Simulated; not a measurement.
# Cu4Si2Mg2S8, r2SCAN: a self-consistent calculation at fixed positions

Program: an electronic-structure code (development build), plane waves with its own PAW datasets. The cell is strained, with displaced atoms. It was generated, and needn't be a real material.

## Input

Lengths are in Å, energies in eV and positions fractional. Keys for the starting density, mixing and convergence are left out.

```yaml
crystal:
  lattice:
    - [7.600236, 0.152097, 0.185995]
    - [0.129673, 6.394554, 0.0708]
    - [0.151959, 0.067846, 6.548326]
  atoms:
    - { symbol: Cu, position: [0.250184, 0.153023, 0.475891] }
    - { symbol: Cu, position: [0.232858, 0.842473, 0.011579] }
    - { symbol: Cu, position: [0.743041, 0.176972, 0.501353] }
    - { symbol: Cu, position: [0.752905, 0.812432, 0.985195] }
    - { symbol: Si, position: [0.011859, 0.342597, 0.027771] }
    - { symbol: Si, position: [0.490911, 0.66796, 0.490831] }
    - { symbol: Mg, position: [0.008696, 0.651407, 0.496424] }
    - { symbol: Mg, position: [0.502129, 0.348262, 0.994048] }
    - { symbol: S, position: [0.227517, 0.153718, 0.125821] }
    - { symbol: S, position: [0.261067, 0.842585, 0.638552] }
    - { symbol: S, position: [0.7734, 0.16437, 0.101138] }
    - { symbol: S, position: [0.733725, 0.835626, 0.623274] }
    - { symbol: S, position: [0.980137, 0.323861, 0.660203] }
    - { symbol: S, position: [0.490128, 0.698549, 0.16918] }
    - { symbol: S, position: [0.98584, 0.619064, 0.108668] }
    - { symbol: S, position: [0.498289, 0.341412, 0.618429] }
kpoints:
  mp_grid: { grid: [3, 3, 3], shift: [0.5, 0.0, 0.0] }
magnetization:
  spin_polarized: false
scf:
  occupations: { method: fermi_dirac }
  lower_state_search: "off"
hamiltonian:
  pseudopotentials: { kind: paw }
  xc: r2scan
basis:
  ecutwfc: 500
```

## Result

- Free energy: -38913.4662 eV per cell, -2432.0916 eV per atom (its zero depends on the PAW datasets)
- Energy extrapolated to zero smearing: -38913.4661 eV per cell
- Valence electrons: 152
- k-points at the start of the run: 14
- Spin: not polarised

Electrons near each atom are the smooth valence density's integral over a sphere (radii in Å: Cu 1.40, Si 1.40, Mg 1.40, S 1.32). The spheres may overlap, only waves up to 11 Å⁻¹ are summed, and the values aren't ionic charges.

| Atom | Electrons |
|---|---|
| Cu 1 | 18.57 |
| Cu 2 | 18.66 |
| Cu 3 | 18.63 |
| Cu 4 | 18.55 |
| Si 5 | 4.22 |
| Si 6 | 3.61 |
| Mg 7 | 9.03 |
| Mg 8 | 8.94 |
| S 9 | 5.65 |
| S 10 | 5.49 |
| S 11 | 5.46 |
| S 12 | 5.41 |
| S 13 | 5.41 |
| S 14 | 5.53 |
| S 15 | 5.79 |
| S 16 | 5.50 |

Long-wave Fourier components of the smooth valence density, as the integral over the cell of the density times exp(-iG·r), in electrons:

| h k l | d, Å | Re | Im |
|---|---|---|---|
| 1 0 0 | 7.589 | 2.07 | 0.12 |
| 0 0 1 | 6.542 | 0.62 | -1.68 |
| 0 1 0 | 6.390 | 21.7 | 0.26 |
| 1 0 1 | 5.074 | -11.7 | 0.12 |
| 1 1 0 | 4.986 | 0.15 | 3.46 |
| 1 0 -1 | 4.844 | 0.59 | 0.87 |
| 1 -1 0 | 4.795 | -1.17 | -14.5 |
| 0 1 1 | 4.617 | -2.50 | 38.5 |
| 0 1 -1 | 4.526 | -0.29 | 40.5 |
| 1 1 1 | 4.058 | 0.17 | 0.33 |
| 1 -1 1 | 3.895 | 8.69 | -1.69 |
| 1 1 -1 | 3.880 | 8.44 | -1.18 |
| 1 -1 -1 | 3.841 | 11.4 | -1.39 |
| 2 0 0 | 3.795 | -44.6 | -3.40 |

This state isn't known to be the ground state.
